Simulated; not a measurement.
# Rb2Cl5Re, r2SCAN: a self-consistent calculation at fixed positions

Program: an electronic-structure code (development build), plane waves with its own PAW datasets. The cell is a crystal's, with a point defect. It was generated, and needn't be a real material.

## Input

Lengths are in Å, energies in eV and positions fractional. Keys for the starting density, mixing and convergence are left out.

```yaml
crystal:
  lattice:
    - [-0.006125, 5.1795, 5.170258]
    - [5.13153, 0.013623, 5.15051]
    - [5.137855, 5.166076, 0.007299]
  atoms:
    - { symbol: Rb, position: [0.252805, 0.2317, 0.256298] }
    - { symbol: Rb, position: [0.740316, 0.747435, 0.756156] }
    - { symbol: Cl, position: [0.226737, 0.77248, 0.226157] }
    - { symbol: Cl, position: [0.245954, 0.766774, 0.750463] }
    - { symbol: Cl, position: [0.787395, 0.241073, 0.745001] }
    - { symbol: Cl, position: [0.23055, 0.249459, 0.759764] }
    - { symbol: Cl, position: [0.762675, 0.785308, 0.22994] }
    - { symbol: Re, position: [0.993813, 0.006538, 0.028127] }
kpoints:
  mp_grid: { grid: [3, 3, 3], shift: [0.5, 0.0, 0.5] }
magnetization:
  spin_polarized: false
scf:
  occupations: { method: cold, width: 0.0697 }
  lower_state_search: "off"
hamiltonian:
  pseudopotentials: { kind: paw }
  xc: r2scan
basis:
  ecutwfc: 500
```

## Result

- Free energy: -22863.3604 eV per cell, -2857.9201 eV per atom (its zero depends on the PAW datasets)
- Energy extrapolated to zero smearing: -22863.3679 eV per cell
- Valence electrons: 68
- k-points at the start of the run: 14
- Spin: not polarised

Electrons near each atom are the smooth valence density's integral over a sphere (radii in Å: Rb 1.40, Cl 1.28, Re 1.40). The spheres may overlap, only waves up to 11 Å⁻¹ are summed, and the values aren't ionic charges.

| Atom | Electrons |
|---|---|
| Rb 1 | 7.43 |
| Rb 2 | 7.43 |
| Cl 3 | 6.32 |
| Cl 4 | 6.15 |
| Cl 5 | 6.21 |
| Cl 6 | 6.22 |
| Cl 7 | 6.26 |
| Re 8 | 13.43 |

Long-wave Fourier components of the smooth valence density, as its integral over the cell times exp(-iG·r), in electrons:

| h k l | d, Å | Re | Im |
|---|---|---|---|
| 1 0 0 | 5.966 | 15.6 | -5.67 |
| 1 1 1 | 5.956 | 15.9 | 3.87 |
| 0 0 1 | 5.945 | 14.1 | 4.19 |
| 0 1 0 | 5.935 | 16.3 | 5.25 |
| 1 0 1 | 5.166 | 4.62 | -1.15 |
| 1 1 0 | 5.157 | 4.58 | -1.65 |
| 0 1 1 | 5.138 | 15.3 | -2.65 |
| 2 1 1 | 3.659 | 7.22 | -0.23 |
| 1 0 -1 | 3.644 | 15.3 | 1.48 |
| 1 1 2 | 3.643 | 15.2 | -3.95 |
| 1 -1 0 | 3.643 | 15.8 | 0.81 |
| 0 1 -1 | 3.640 | 6.88 | 4.32 |
| 1 2 1 | 3.635 | 15.6 | 1.01 |
| 2 0 1 | 3.118 | 6.87 | -4.49 |

This state isn't known to be the ground state.
